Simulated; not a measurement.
# I2Na2O4H8, PBE: a self-consistent calculation at fixed positions

Program: an electronic-structure code (development build), plane waves with its own PAW datasets. The cell is strained, with displaced atoms. It was generated, and needn't be a real material.

## Input

Lengths are in Å, energies in eV and positions fractional. Keys for the starting density, mixing and convergence are left out.

```yaml
crystal:
  lattice:
    - [6.064406, 0.055836, 0.135261]
    - [-2.958477, 6.489762, -0.00915]
    - [-0.94251, -3.076985, 5.890988]
  atoms:
    - { symbol: I, position: [0.133197, 0.875579, 0.220473] }
    - { symbol: I, position: [0.862881, 0.121065, 0.777525] }
    - { symbol: Na, position: [0.817188, 0.638695, 0.480039] }
    - { symbol: Na, position: [0.181235, 0.35372, 0.515459] }
    - { symbol: O, position: [0.386428, 0.512087, 0.290588] }
    - { symbol: O, position: [0.619584, 0.491796, 0.71567] }
    - { symbol: O, position: [0.215205, 0.720455, 0.711795] }
    - { symbol: O, position: [0.782915, 0.279986, 0.290592] }
    - { symbol: H, position: [0.381627, 0.847116, 0.734757] }
    - { symbol: H, position: [0.617498, 0.153224, 0.265308] }
    - { symbol: H, position: [0.210661, 0.744179, 0.8522] }
    - { symbol: H, position: [0.794101, 0.256695, 0.149155] }
    - { symbol: H, position: [0.274501, 0.382292, 0.156017] }
    - { symbol: H, position: [0.728932, 0.625881, 0.848406] }
    - { symbol: H, position: [0.35036, 0.631945, 0.285042] }
    - { symbol: H, position: [0.653665, 0.370435, 0.718511] }
kpoints:
  mp_grid: { grid: [4, 3, 3], shift: [0.0, 0.5, 0.5] }
magnetization:
  spin_polarized: false
scf:
  occupations: { method: fermi_dirac }
  lower_state_search: "off"
hamiltonian:
  pseudopotentials: { kind: paw }
  xc: pbe
basis:
  ecutwfc: 420
```

## Result

- Free energy: -20402.3669 eV per cell, -1275.1479 eV per atom (its zero depends on the PAW datasets)
- Energy extrapolated to zero smearing: -20402.3669 eV per cell
- Valence electrons: 84
- k-points at the start of the run: 19
- Spin: not polarised

Electrons near each atom are the smooth valence density's integral over a sphere (radii in Å: I 1.40, Na 1.40, O 0.95, H 0.66). The spheres may overlap, only waves up to 11 Å⁻¹ are summed, and the values aren't ionic charges.

| Atom | Electrons |
|---|---|
| I 1 | 15.15 |
| I 2 | 15.15 |
| Na 3 | 8.35 |
| Na 4 | 8.33 |
| O 5 | 6.04 |
| O 6 | 6.03 |
| O 7 | 6.05 |
| O 8 | 6.05 |
| H 9 | 0.99 |
| H 10 | 1.01 |
| H 11 | 1.25 |
| H 12 | 1.19 |
| H 13 | 1.15 |
| H 14 | 1.14 |
| H 15 | 1.03 |
| H 16 | 1.03 |

Long-wave Fourier components of the smooth valence density, as its integral over the cell times exp(-iG·r), in electrons:

| h k l | d, Å | Re | Im |
|---|---|---|---|
| 0 0 1 | 5.937 | -14.9 | -0.12 |
| 0 1 0 | 5.810 | -3.82 | 0.16 |
| 0 1 -1 | 5.614 | 7.26 | 0.09 |
| 1 -1 0 | 5.431 | 0.35 | -0.25 |
| 1 0 0 | 5.255 | 17.6 | 0.44 |
| 1 0 -1 | 4.757 | 14.1 | 0.08 |
| 1 -1 1 | 4.211 | -23.3 | -0.33 |
| 1 -1 -1 | 3.831 | 10.4 | -0.02 |
| 1 1 -1 | 3.547 | 11.9 | 0.42 |
| 0 1 1 | 3.445 | 20.4 | 0.70 |
| 1 0 1 | 3.430 | -14.1 | -0.15 |
| 1 -2 1 | 3.389 | -22.6 | -0.28 |
| 0 1 -2 | 3.323 | -18.2 | 0.28 |
| 1 -2 0 | 3.318 | -35.3 | 0.66 |

This state isn't known to be the ground state.
